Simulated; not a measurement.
# Os6O8, a composed functional: a self-consistent calculation at fixed positions

Program: an electronic-structure code (development build), plane waves with its own PAW datasets. The cell is a known structure type with other elements put in, at an estimated volume. It was generated, and needn't be a real material.

## Input

Lengths are in Å, energies in eV and positions fractional. Keys for the starting density, mixing and convergence are left out.

```yaml
crystal:
  lattice:
    - [0.0, 4.39180766, 4.39180766]
    - [4.39180766, 0.0, 4.39180766]
    - [4.39180766, 4.39180766, 0.0]
  atoms:
    - { symbol: Os, position: [0.125, 0.125, 0.125] }
    - { symbol: Os, position: [0.875, 0.875, 0.875] }
    - { symbol: Os, position: [0.5, 0.5, 0.5] }
    - { symbol: Os, position: [0.0, 0.5, 0.5] }
    - { symbol: Os, position: [0.5, 0.5, 0.0] }
    - { symbol: Os, position: [0.5, 0.0, 0.5] }
    - { symbol: O, position: [0.2549, 0.2549, 0.2549] }
    - { symbol: O, position: [0.2647, 0.7451, 0.7451] }
    - { symbol: O, position: [0.2549, 0.2549, 0.7353] }
    - { symbol: O, position: [0.7451, 0.2647, 0.7451] }
    - { symbol: O, position: [0.7353, 0.2549, 0.2549] }
    - { symbol: O, position: [0.7451, 0.7451, 0.7451] }
    - { symbol: O, position: [0.2549, 0.7353, 0.2549] }
    - { symbol: O, position: [0.7451, 0.7451, 0.2647] }
kpoints:
  mp_grid: { grid: [4, 4, 4], shift: [0.0, 0.0, 0.0] }
magnetization:
  spin_polarized: false
scf:
  occupations: { method: fermi_dirac }
  lower_state_search: "off"
hamiltonian:
  pseudopotentials: { kind: paw }
  xc: { exchange: { slater: 0.59, rpbe: 0.41 }, correlation: lyp }
basis:
  ecutwfc: 420
```

## Result

- Free energy: -71436.9207 eV per cell, -5102.6372 eV per atom (its zero depends on the PAW datasets)
- Energy extrapolated to zero smearing: -71436.5861 eV per cell
- Valence electrons: 144
- k-points at the start of the run: 8
- Spin: not polarised

Electrons near each atom are the smooth valence density's integral over a sphere (radii in Å: Os 1.40, O 0.95). The spheres may overlap, only waves up to 11 Å⁻¹ are summed, and the values aren't ionic charges.

| Atom | Electrons |
|---|---|
| Os 1 | 15.11 |
| Os 2 | 15.11 |
| Os 3 | 14.84 |
| Os 4 | 14.84 |
| Os 5 | 14.84 |
| Os 6 | 14.84 |
| O 7 | 5.68 |
| O 8 | 5.68 |
| O 9 | 5.68 |
| O 10 | 5.68 |
| O 11 | 5.68 |
| O 12 | 5.68 |
| O 13 | 5.68 |
| O 14 | 5.68 |

Long-wave Fourier components of the smooth valence density, as its integral over the cell times exp(-iG·r), in electrons:

| h k l | d, Å | Re | Im |
|---|---|---|---|
| 0 0 1 | 5.071 | -9.51 | 0.00 |
| 0 1 0 | 5.071 | -9.51 | 0.00 |
| 1 0 0 | 5.071 | -9.51 | 0.00 |
| 1 1 1 | 5.071 | 9.51 | 0.00 |
| 0 1 -1 | 3.106 | 18.8 | 0.00 |
| 1 0 -1 | 3.106 | 18.8 | 0.00 |
| 1 1 2 | 3.106 | -18.8 | 0.00 |
| 1 2 1 | 3.106 | -18.8 | 0.00 |
| 1 -1 0 | 3.106 | 18.8 | 0.00 |
| 2 1 1 | 3.106 | -18.8 | 0.00 |
| 0 1 2 | 2.648 | -26.4 | 0.00 |
| 0 2 1 | 2.648 | -26.4 | 0.00 |
| 1 0 2 | 2.648 | -26.4 | 0.00 |
| 1 1 -1 | 2.648 | 26.4 | 0.00 |

This state isn't known to be the ground state.
